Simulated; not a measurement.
# YCl6LiTl2, PBE with spin-orbit coupling: a self-consistent calculation at fixed positions

Program: an electronic-structure code (development build), plane waves with its own PAW datasets. The cell is a known structure type with other elements put in, then strained and with its atoms displaced. It was generated, and needn't be a real material.

## Input

Lengths are in Å, energies in eV and positions fractional. Keys for the starting density, mixing and convergence are left out.

```yaml
crystal:
  lattice:
    - [-0.021573, 4.953353, 4.94648]
    - [4.976194, 0.012471, 4.912435]
    - [5.00413, 4.947245, -0.015465]
  atoms:
    - { symbol: "Y", position: [0.994707, 0.991872, 0.018367] }
    - { symbol: Cl, position: [0.762048, 0.249402, 0.245554] }
    - { symbol: Cl, position: [0.246421, 0.756129, 0.235705] }
    - { symbol: Cl, position: [0.24597, 0.761114, 0.756948] }
    - { symbol: Cl, position: [0.74391, 0.27116, 0.735057] }
    - { symbol: Cl, position: [0.242949, 0.244127, 0.752375] }
    - { symbol: Cl, position: [0.754877, 0.749241, 0.263355] }
    - { symbol: Li, position: [0.511797, 0.475659, 0.512707] }
    - { symbol: Tl, position: [0.264389, 0.241558, 0.246623] }
    - { symbol: Tl, position: [0.751826, 0.735659, 0.749541] }
kpoints:
  mp_grid: { grid: [3, 3, 3], shift: [0.0, 0.0, 0.5] }
magnetization:
  noncollinear: true
  spin_orbit: true
scf:
  occupations: { method: cold, width: 0.0281 }
hamiltonian:
  pseudopotentials: { kind: paw_fr }
  xc: pbe
basis:
  ecutwfc: 420
```

## Result

- Free energy: -33506.3869 eV per cell, -3350.6387 eV per atom (its zero depends on the PAW datasets)
- Energy extrapolated to zero smearing: -33506.3869 eV per cell
- Valence electrons: 82
- k-points at the start of the run: 14
- Spin: spinor wavefunctions, with every site's spin moment under 0.01 μB

Electrons near each atom are the smooth valence density's integral over a sphere (radii in Å: Y 1.40, Cl 1.28, Li 1.40, Tl 1.40). The spheres may overlap, only waves up to 11 Å⁻¹ are summed, and the values aren't ionic charges.

| Atom | Electrons |
|---|---|
| Y 1 | 9.32 |
| Cl 2 | 6.30 |
| Cl 3 | 6.34 |
| Cl 4 | 6.28 |
| Cl 5 | 6.27 |
| Cl 6 | 6.29 |
| Cl 7 | 6.32 |
| Li 8 | 2.82 |
| Tl 9 | 11.08 |
| Tl 10 | 11.09 |

Long-wave Fourier components of the smooth valence density, as its integral over the cell times exp(-iG·r), in electrons:

| h k l | d, Å | Re | Im |
|---|---|---|---|
| 1 0 0 | 5.752 | 6.24 | 0.48 |
| 0 0 1 | 5.742 | 6.26 | -0.69 |
| 1 1 1 | 5.718 | 8.85 | -0.23 |
| 0 1 0 | 5.699 | 5.80 | 0.04 |
| 0 1 1 | 5.001 | 1.49 | -1.80 |
| 1 0 1 | 4.944 | 1.42 | -2.45 |
| 1 1 0 | 4.937 | 1.39 | -1.10 |
| 1 0 -1 | 3.531 | 15.5 | -0.93 |
| 1 1 2 | 3.518 | 15.4 | -1.48 |
| 1 -1 0 | 3.514 | 15.4 | -3.74 |
| 2 1 1 | 3.500 | 15.4 | -1.70 |
| 1 2 1 | 3.496 | 15.4 | 2.51 |
| 0 1 -1 | 3.487 | 15.4 | 3.17 |
| 0 1 2 | 3.017 | 2.31 | -0.84 |

This state isn't known to be the ground state.
